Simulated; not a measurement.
# K2ZrF6Cr, a composed functional: a self-consistent calculation at fixed positions

Program: an electronic-structure code (development build), plane waves with its own PAW datasets. The cell is a known structure type with other elements put in, at an estimated volume. It was generated, and needn't be a real material.

## Input

Lengths are in Å, energies in eV and positions fractional. Keys for the starting density, mixing and convergence are left out.

```yaml
crystal:
  lattice:
    - [0.0, 4.23177315, 4.23177315]
    - [4.23177315, 0.0, 4.23177315]
    - [4.23177315, 4.23177315, 0.0]
  atoms:
    - { symbol: K, position: [0.25, 0.25, 0.25] }
    - { symbol: K, position: [0.75, 0.75, 0.75] }
    - { symbol: Zr, position: [0.5, 0.5, 0.5] }
    - { symbol: F, position: [0.76, 0.24, 0.24] }
    - { symbol: F, position: [0.24, 0.76, 0.24] }
    - { symbol: F, position: [0.24, 0.76, 0.76] }
    - { symbol: F, position: [0.76, 0.24, 0.76] }
    - { symbol: F, position: [0.24, 0.24, 0.76] }
    - { symbol: F, position: [0.76, 0.76, 0.24] }
    - { symbol: Cr, position: [0.0, 0.0, 0.0] }
kpoints:
  mp_grid: { grid: [4, 4, 4], shift: [0.0, 0.0, 0.0] }
magnetization:
  spin_polarized: false
scf:
  occupations: { method: tetrahedron }
  lower_state_search: "off"
hamiltonian:
  pseudopotentials: { kind: paw }
  xc: { exchange: rpw86, correlation: none }
basis:
  ecutwfc: 420
```

## Result

- Free energy: -15457.9453 eV per cell, -1545.7945 eV per atom (its zero depends on the PAW datasets)
- Valence electrons: 86
- k-points at the start of the run: 8
- Spin: not polarised

Electrons near each atom are the smooth valence density's integral over a sphere (radii in Å: K 1.40, Zr 1.40, F 0.96, Cr 1.40). The spheres may overlap, only waves up to 11 Å⁻¹ are summed, and the values aren't ionic charges.

| Atom | Electrons |
|---|---|
| K 1 | 7.82 |
| K 2 | 7.82 |
| Zr 3 | 10.12 |
| F 4 | 6.72 |
| F 5 | 6.72 |
| F 6 | 6.72 |
| F 7 | 6.72 |
| F 8 | 6.72 |
| F 9 | 6.72 |
| Cr 10 | 13.73 |

Long-wave Fourier components of the smooth valence density, as its integral over the cell times exp(-iG·r), in electrons:

| h k l | d, Å | Re | Im |
|---|---|---|---|
| 0 0 1 | 4.886 | 5.46 | 0.00 |
| 0 1 0 | 4.886 | 5.46 | 0.00 |
| 1 0 0 | 4.886 | 5.46 | 0.00 |
| 1 1 1 | 4.886 | 5.46 | 0.00 |
| 0 1 1 | 4.232 | 19.0 | 0.00 |
| 1 0 1 | 4.232 | 19.0 | 0.00 |
| 1 1 0 | 4.232 | 19.0 | 0.00 |
| 0 1 -1 | 2.992 | 14.6 | 0.00 |
| 1 0 -1 | 2.992 | 14.6 | 0.00 |
| 1 1 2 | 2.992 | 14.6 | 0.00 |
| 1 2 1 | 2.992 | 14.6 | 0.00 |
| 1 -1 0 | 2.992 | 14.6 | 0.00 |
| 2 1 1 | 2.992 | 14.6 | 0.00 |
| 0 1 2 | 2.552 | 2.94 | 0.00 |

This state isn't known to be the ground state.
